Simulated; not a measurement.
# HoS2Nb, PBE +U: a self-consistent calculation at fixed positions

Program: an electronic-structure code (development build), plane waves with its own PAW datasets. The cell is a known structure type with other elements put in, then strained and with its atoms displaced. It was generated, and needn't be a real material.

## Input

Lengths are in Å, energies in eV and positions fractional. Keys for the starting density, mixing and convergence are left out.

```yaml
crystal:
  lattice:
    - [1.821261, 3.251941, 0.070956]
    - [-1.843292, 3.26466, 0.091414]
    - [-0.031245, -1.995377, 6.820363]
  atoms:
    - { symbol: Ho, position: [0.491879, 0.505848, 0.510092] }
    - { symbol: S, position: [0.239615, 0.210048, 0.679126] }
    - { symbol: S, position: [0.779355, 0.766733, 0.308041] }
    - { symbol: Nb, position: [0.979086, 0.018627, 0.006603] }
kpoints:
  mp_grid: { grid: [6, 6, 3], shift: [0.0, 0.0, 0.0] }
magnetization:
  spin_polarized: true
scf:
  occupations: { method: cold, width: 0.0357 }
hamiltonian:
  pseudopotentials: { kind: paw }
  xc: pbe
  hubbard:
    projectors: all-electron-ortho-atomic
    sites:
      - { species: Ho, l: f, u_eff: 3.86 }
      - { species: Nb, l: d, u_eff: 1.59 }
basis:
  ecutwfc: 420
```

## Result

- Free energy: -17675.6065 eV per cell, -4418.9016 eV per atom (its zero depends on the PAW datasets)
- Energy extrapolated to zero smearing: -17675.6065 eV per cell
- Valence electrons: 46
- k-points at the start of the run: 56
- Spin: collinear
- Total spin moment of the cell: about -1.9 μB

Electrons near each atom are the smooth valence density's integral over a sphere (radii in Å: Ho 1.40, S 1.32, Nb 1.40). The spheres may overlap, only waves up to 11 Å⁻¹ are summed, and the values aren't ionic charges. The spin moments are the program's own, from other spheres that don't overlap.

| Atom | Electrons | Spin moment, μB |
|---|---|---|
| Ho 1 | 19.33 | -3.84 |
| S 2 | 5.66 | 0.00 |
| S 3 | 5.54 | 0.00 |
| Nb 4 | 10.91 | 1.61 |

Long-wave Fourier components of the smooth valence density, as its integral over the cell times exp(-iG·r), in electrons:

| h k l | d, Å | Re | Im |
|---|---|---|---|
| 0 0 1 | 6.868 | -11.7 | 0.56 |
| 0 0 2 | 3.434 | 17.9 | -2.89 |
| 1 1 -1 | 3.190 | -6.23 | -0.69 |
| 0 1 0 | 3.181 | -5.88 | -0.26 |
| 1 0 0 | 3.154 | -6.18 | 0.16 |
| 1 1 0 | 3.150 | 15.5 | 0.23 |
| 1 0 -1 | 3.030 | 15.0 | 3.28 |
| 0 1 -1 | 3.028 | 15.1 | -0.33 |
| 0 1 1 | 2.762 | 22.4 | -1.80 |
| 1 0 1 | 2.727 | 22.3 | 0.32 |
| 1 1 -2 | 2.691 | 21.9 | 2.06 |
| 1 1 1 | 2.619 | -3.62 | 0.58 |
| 1 0 -2 | 2.501 | -3.86 | -1.24 |
| 0 1 -2 | 2.487 | -4.00 | -1.24 |

This state isn't known to be the ground state. An open f shell has many self-consistent states, and a run often ends in a higher one.
